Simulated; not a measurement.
# Cu2P3Ho2, PBE: a self-consistent calculation at fixed positions

Program: an electronic-structure code (development build), plane waves with its own PAW datasets. The cell is a crystal's, with a point defect. It was generated, and needn't be a real material.

## Input

Lengths are in Å, energies in eV and positions fractional. Keys for the starting density, mixing and convergence are left out.

```yaml
crystal:
  lattice:
    - [2.604731, 2.609414, 0.039915]
    - [2.661673, -2.666013, -0.018701]
    - [-0.038802, -0.10657, -9.615031]
  atoms:
    - { symbol: Cu, position: [0.294071, 0.23642, 0.487871] }
    - { symbol: Cu, position: [0.779822, 0.782524, 0.482489] }
    - { symbol: P, position: [0.204275, 0.204404, 0.99415] }
    - { symbol: P, position: [0.759932, 0.743222, 0.003465] }
    - { symbol: Ho, position: [0.327091, 0.776495, 0.746783] }
    - { symbol: Ho, position: [0.804714, 0.24781, 0.242212] }
    - { symbol: P, position: [0.730242, 0.235342, 0.661435] }
kpoints:
  mp_grid: { grid: [5, 5, 2], shift: [0.5, 0.0, 0.5] }
magnetization:
  spin_polarized: false
scf:
  occupations: { method: fermi_dirac }
  lower_state_search: "off"
hamiltonian:
  pseudopotentials: { kind: paw }
  xc: pbe
basis:
  ecutwfc: 420
```

## Result

- Free energy: -38154.5929 eV per cell, -5450.6561 eV per atom (its zero depends on the PAW datasets)
- Energy extrapolated to zero smearing: -38153.9181 eV per cell
- Valence electrons: 95
- k-points at the start of the run: 25
- Spin: not polarised

Electrons near each atom are the smooth valence density's integral over a sphere (radii in Å: Cu 1.40, P 1.39, Ho 1.40). The spheres may overlap, only waves up to 11 Å⁻¹ are summed, and the values aren't ionic charges.

| Atom | Electrons |
|---|---|
| Cu 1 | 18.64 |
| Cu 2 | 18.56 |
| P 3 | 4.43 |
| P 4 | 4.42 |
| Ho 5 | 19.17 |
| Ho 6 | 18.94 |
| P 7 | 4.81 |

Long-wave Fourier components of the smooth valence density, as its integral over the cell times exp(-iG·r), in electrons:

| h k l | d, Å | Re | Im |
|---|---|---|---|
| 0 0 1 | 9.613 | -29.5 | 0.57 |
| 0 0 2 | 4.806 | 4.16 | 0.95 |
| 0 1 0 | 3.767 | 8.30 | -2.99 |
| 1 0 0 | 3.686 | -2.87 | 3.84 |
| 0 1 1 | 3.519 | -31.1 | 2.65 |
| 0 1 -1 | 3.496 | 22.8 | -1.48 |
| 1 0 -1 | 3.467 | -23.0 | 11.8 |
| 1 0 1 | 3.417 | 28.3 | -12.5 |
| 0 0 3 | 3.204 | -24.0 | -8.37 |
| 0 1 2 | 2.979 | -1.11 | 1.22 |
| 1 0 -2 | 2.956 | -0.38 | -1.38 |
| 0 1 -2 | 2.951 | 5.06 | -0.02 |
| 1 0 2 | 2.895 | 2.58 | -1.29 |
| 1 -1 0 | 2.637 | 4.34 | 3.41 |

This state isn't known to be the ground state.
